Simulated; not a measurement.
# Ti2Fe2, PBE: a self-consistent calculation at fixed positions

Program: an electronic-structure code (development build), plane waves with its own PAW datasets. The cell is strained, with displaced atoms. It was generated, and needn't be a real material.

## Input

Lengths are in Å, energies in eV and positions fractional. Keys for the starting density, mixing and convergence are left out.

```yaml
crystal:
  lattice:
    - [2.993361, 0.067721, -2.892352]
    - [-0.004023, 2.9681, -0.071745]
    - [3.045959, -0.075768, 2.944951]
  atoms:
    - { symbol: Ti, position: [0.019816, 0.489841, 0.525148] }
    - { symbol: Ti, position: [0.435251, 0.476833, 0.002065] }
    - { symbol: Fe, position: [0.960098, 0.043114, 0.023749] }
    - { symbol: Fe, position: [0.487589, 0.002625, 0.580903] }
kpoints:
  mp_grid: { grid: [4, 6, 4], shift: [0.5, 0.5, 0.0] }
magnetization:
  spin_polarized: false
scf:
  occupations: { method: fermi_dirac }
  lower_state_search: "off"
hamiltonian:
  pseudopotentials: { kind: paw }
  xc: pbe
basis:
  ecutwfc: 420
```

## Result

- Free energy: -13961.1654 eV per cell, -3490.2913 eV per atom (its zero depends on the PAW datasets)
- Energy extrapolated to zero smearing: -13961.1335 eV per cell
- Valence electrons: 56
- k-points at the start of the run: 48
- Spin: not polarised

Electrons near each atom are the smooth valence density's integral over a sphere (radii in Å: Ti 1.40, Fe 1.40). The spheres may overlap, only waves up to 11 Å⁻¹ are summed, and the values aren't ionic charges.

| Atom | Electrons |
|---|---|
| Ti 1 | 11.29 |
| Ti 2 | 11.44 |
| Fe 3 | 16.04 |
| Fe 4 | 16.15 |

Long-wave Fourier components of the smooth valence density, as its integral over the cell times exp(-iG·r), in electrons:

| h k l | d, Å | Re | Im |
|---|---|---|---|
| 0 0 1 | 4.232 | 1.69 | 5.90 |
| 1 0 0 | 4.158 | 0.29 | -2.46 |
| 1 0 1 | 3.019 | 8.13 | -4.46 |
| 0 1 0 | 2.965 | 8.01 | -4.81 |
| 1 0 -1 | 2.916 | 6.11 | 7.53 |
| 0 1 -1 | 2.472 | 1.01 | -5.62 |
| 1 1 0 | 2.453 | -0.89 | 2.72 |
| 0 1 1 | 2.388 | 0.47 | -0.43 |
| 1 -1 0 | 2.377 | -1.35 | 6.54 |
| 1 1 -1 | 2.132 | 25.8 | 9.21 |
| 1 -1 1 | 2.118 | 26.1 | -0.81 |
| 0 0 2 | 2.116 | 23.1 | -11.8 |
| 1 1 1 | 2.114 | 26.0 | -3.78 |
| 2 0 0 | 2.079 | 24.5 | 7.94 |

This state isn't known to be the ground state.
